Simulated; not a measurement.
# CsCdCl3Br, r2SCAN: a self-consistent calculation at fixed positions

Program: an electronic-structure code (development build), plane waves with its own PAW datasets. The cell is a crystal's, with a point defect. It was generated, and needn't be a real material.

## Input

Lengths are in Å, energies in eV and positions fractional. Keys for the starting density, mixing and convergence are left out.

```yaml
crystal:
  lattice:
    - [5.417929, 0.002824, -0.013466]
    - [0.002824, 5.426941, 0.011964]
    - [-0.013466, 0.011964, 5.416398]
  atoms:
    - { symbol: Cs, position: [0.007446, 0.958914, 0.02899] }
    - { symbol: Cd, position: [0.510558, 0.500168, 0.498725] }
    - { symbol: Cl, position: [0.014609, 0.501627, 0.502234] }
    - { symbol: Cl, position: [0.53349, 0.980234, 0.490775] }
    - { symbol: Cl, position: [0.497878, 0.478396, 0.969498] }
    - { symbol: Br, position: [0.457678, 0.198687, 0.722486] }
kpoints:
  mp_grid: { grid: [4, 4, 4], shift: [0.0, 0.5, 0.5] }
magnetization:
  spin_polarized: false
scf:
  occupations: { method: fermi_dirac }
  lower_state_search: "off"
hamiltonian:
  pseudopotentials: { kind: paw }
  xc: r2scan
basis:
  ecutwfc: 500
```

## Result

- Free energy: -19993.3205 eV per cell, -3332.2201 eV per atom (its zero depends on the PAW datasets)
- Energy extrapolated to zero smearing: -19993.2956 eV per cell
- Valence electrons: 57
- k-points at the start of the run: 32
- Spin: not polarised

Electrons near each atom are the smooth valence density's integral over a sphere (radii in Å: Cs 1.40, Cd 1.40, Cl 1.28, Br 1.40). The spheres may overlap, only waves up to 11 Å⁻¹ are summed, and the values aren't ionic charges.

| Atom | Electrons |
|---|---|
| Cs 1 | 6.69 |
| Cd 2 | 19.29 |
| Cl 3 | 6.24 |
| Cl 4 | 6.89 |
| Cl 5 | 6.55 |
| Br 6 | 7.98 |

Long-wave Fourier components of the smooth valence density, as its integral over the cell times exp(-iG·r), in electrons:

| h k l | d, Å | Re | Im |
|---|---|---|---|
| 0 1 0 | 5.427 | -15.7 | -3.36 |
| 1 0 0 | 5.418 | -21.7 | 0.08 |
| 0 0 1 | 5.416 | -18.1 | 4.68 |
| 0 1 1 | 3.842 | 19.2 | -0.05 |
| 1 0 -1 | 3.840 | 14.5 | 3.32 |
| 1 1 0 | 3.836 | 12.9 | 4.73 |
| 1 -1 0 | 3.832 | 14.9 | -4.96 |
| 0 1 -1 | 3.825 | 11.0 | 1.08 |
| 1 0 1 | 3.821 | 16.6 | -6.59 |
| 1 -1 -1 | 3.138 | -2.89 | -1.53 |
| 1 1 -1 | 3.131 | 3.07 | 2.48 |
| 1 1 1 | 3.130 | -1.85 | -0.54 |
| 1 -1 1 | 3.119 | 2.95 | -1.47 |
| 0 2 0 | 2.713 | 21.5 | 1.20 |

This state isn't known to be the ground state.
